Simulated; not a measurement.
# B2O6Li2Cd2, r2SCAN: a self-consistent calculation at fixed positions

Program: an electronic-structure code (development build), plane waves with its own PAW datasets. The cell is strained, with displaced atoms. It was generated, and needn't be a real material.

## Input

Lengths are in Å, energies in eV and positions fractional. Keys for the starting density, mixing and convergence are left out.

```yaml
crystal:
  lattice:
    - [1.959542, 4.027327, 2.596107]
    - [6.048043, -0.000529, -0.012704]
    - [-0.021751, 0.126239, -5.19535]
  atoms:
    - { symbol: B, position: [0.178645, 0.764045, 0.941902] }
    - { symbol: B, position: [0.810827, 0.273116, 0.089997] }
    - { symbol: O, position: [0.320496, 0.849163, 0.828201] }
    - { symbol: O, position: [0.617041, 0.17218, 0.158612] }
    - { symbol: O, position: [0.288044, 0.696663, 0.213212] }
    - { symbol: O, position: [0.694503, 0.294351, 0.742476] }
    - { symbol: Li, position: [0.455832, 0.315872, 0.363487] }
    - { symbol: Li, position: [0.578045, 0.658711, 0.644943] }
    - { symbol: Cd, position: [0.150717, 0.245694, 0.737254] }
    - { symbol: Cd, position: [0.832046, 0.777252, 0.240968] }
    - { symbol: O, position: [0.056068, 0.306355, 0.293716] }
    - { symbol: O, position: [0.973124, 0.662205, 0.721506] }
kpoints:
  mp_grid: { grid: [5, 4, 4], shift: [0.0, 0.5, 0.0] }
magnetization:
  spin_polarized: false
scf:
  occupations: { method: methfessel_paxton, width: 0.105 }
  lower_state_search: "off"
hamiltonian:
  pseudopotentials: { kind: paw }
  xc: r2scan
basis:
  ecutwfc: 500
```

## Result

- Free energy: -20679.2069 eV per cell, -1723.2672 eV per atom (its zero depends on the PAW datasets)
- Energy extrapolated to zero smearing: -20679.2069 eV per cell
- Valence electrons: 88
- k-points at the start of the run: 40
- Spin: not polarised

Electrons near each atom are the smooth valence density's integral over a sphere (radii in Å: B 1.15, O 0.95, Li 1.40, Cd 1.40). The spheres may overlap, only waves up to 11 Å⁻¹ are summed, and the values aren't ionic charges.

| Atom | Electrons |
|---|---|
| B 1 | 5.77 |
| B 2 | 4.55 |
| O 3 | 5.92 |
| O 4 | 5.84 |
| O 5 | 6.02 |
| O 6 | 5.75 |
| Li 7 | 4.76 |
| Li 8 | 3.64 |
| Cd 9 | 18.83 |
| Cd 10 | 18.66 |
| O 11 | 5.97 |
| O 12 | 5.83 |

Long-wave Fourier components of the smooth valence density, as its integral over the cell times exp(-iG·r), in electrons:

| h k l | d, Å | Re | Im |
|---|---|---|---|
| 0 1 0 | 5.460 | -1.39 | -1.41 |
| 0 0 1 | 4.433 | 3.97 | 0.32 |
| 1 0 -1 | 4.339 | -23.9 | -2.55 |
| 1 1 0 | 4.271 | -14.0 | 1.56 |
| 1 0 0 | 4.090 | 15.2 | -0.97 |
| 0 1 1 | 3.892 | 24.2 | 1.41 |
| 1 1 -1 | 3.877 | -15.7 | 1.58 |
| 0 1 -1 | 3.118 | -13.3 | 5.62 |
| 1 -1 -1 | 3.060 | -8.42 | 1.10 |
| 1 2 0 | 2.925 | -13.7 | 1.87 |
| 1 -1 0 | 2.754 | 6.30 | 0.01 |
| 0 2 0 | 2.730 | -44.3 | 2.75 |
| 1 1 1 | 2.627 | 22.9 | 2.16 |
| 1 2 -1 | 2.608 | 5.46 | -3.49 |

This state isn't known to be the ground state.
